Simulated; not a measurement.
# CuAu3, a composed functional: a self-consistent calculation at fixed positions

Program: an electronic-structure code (development build), plane waves with its own PAW datasets. The cell matches entry 1510491 of the Crystallography Open Database, at 0.995 times its volume per atom.

## Input

Lengths are in Å, energies in eV and positions fractional. Keys for the starting density, mixing and convergence are left out.

```yaml
crystal:
  lattice:
    - [3.95831515, 0.0, 0.0]
    - [0.0, 3.95831515, 0.0]
    - [0.0, 0.0, 3.95831515]
  atoms:
    - { symbol: Cu, position: [0.0, 0.0, 0.0], spin: 1.0 }
    - { symbol: Au, position: [0.0, 0.5, 0.5] }
    - { symbol: Au, position: [0.5, 0.0, 0.5] }
    - { symbol: Au, position: [0.5, 0.5, 0.0] }
kpoints:
  mp_grid: { grid: [3, 3, 3], shift: [0, 0, 0] }
magnetization:
  spin_polarized: true
scf:
  occupations: { method: methfessel_paxton, width: 0.0218 }
hamiltonian:
  pseudopotentials: { kind: paw }
  xc:
    exchange: pbe
    correlation: pbe
    exx: { coeff: 0.3, omega: 0.238 }
basis:
  ecutwfc: 420
```

## Result

The hybrid ran on the mesh above. Its free energy and density were then corrected to a 5×5×5 mesh, by adding the change that a PBE run showed between the two meshes.

- Free energy: -46082.4887 eV per cell, -11520.6222 eV per atom (its zero depends on the PAW datasets)
- Valence electrons: 76
- Spin: collinear
- Total spin moment of the cell: about 0.3 μB

Electrons near each atom are the smooth valence density's integral over a sphere (radii in Å: Cu 1.40, Au 1.40). The spheres may overlap, only waves up to 11 Å⁻¹ are summed, and the values aren't ionic charges. The spin moments are the program's own, from other spheres that don't overlap.

| Atom | Electrons | Spin moment, μB |
|---|---|---|
| Cu 1 | 18.49 | 0.01 |
| Au 2 | 17.98 | 0.06 |
| Au 3 | 17.98 | 0.06 |
| Au 4 | 17.98 | 0.06 |

Long-wave Fourier components of the smooth valence density, as its integral over the cell times exp(-iG·r), in electrons:

| h k l | d, Å | Re | Im |
|---|---|---|---|
| 0 0 1 | 3.958 | 1.95 | 0.00 |
| 0 1 0 | 3.958 | 1.95 | 0.00 |
| 1 0 0 | 3.958 | 1.95 | 0.00 |
| 0 1 1 | 2.799 | 3.18 | 0.00 |
| 0 1 -1 | 2.799 | 3.18 | 0.00 |
| 1 0 1 | 2.799 | 3.18 | 0.00 |
| 1 0 -1 | 2.799 | 3.18 | 0.00 |
| 1 1 0 | 2.799 | 3.18 | 0.00 |
| 1 -1 0 | 2.799 | 3.18 | 0.00 |
| 1 1 1 | 2.285 | 38.6 | 0.00 |
| 1 1 -1 | 2.285 | 38.6 | 0.00 |
| 1 -1 1 | 2.285 | 38.6 | 0.00 |
| 1 -1 -1 | 2.285 | 38.6 | 0.00 |
| 0 0 2 | 1.979 | 32.2 | 0.00 |

This state isn't known to be the ground state.
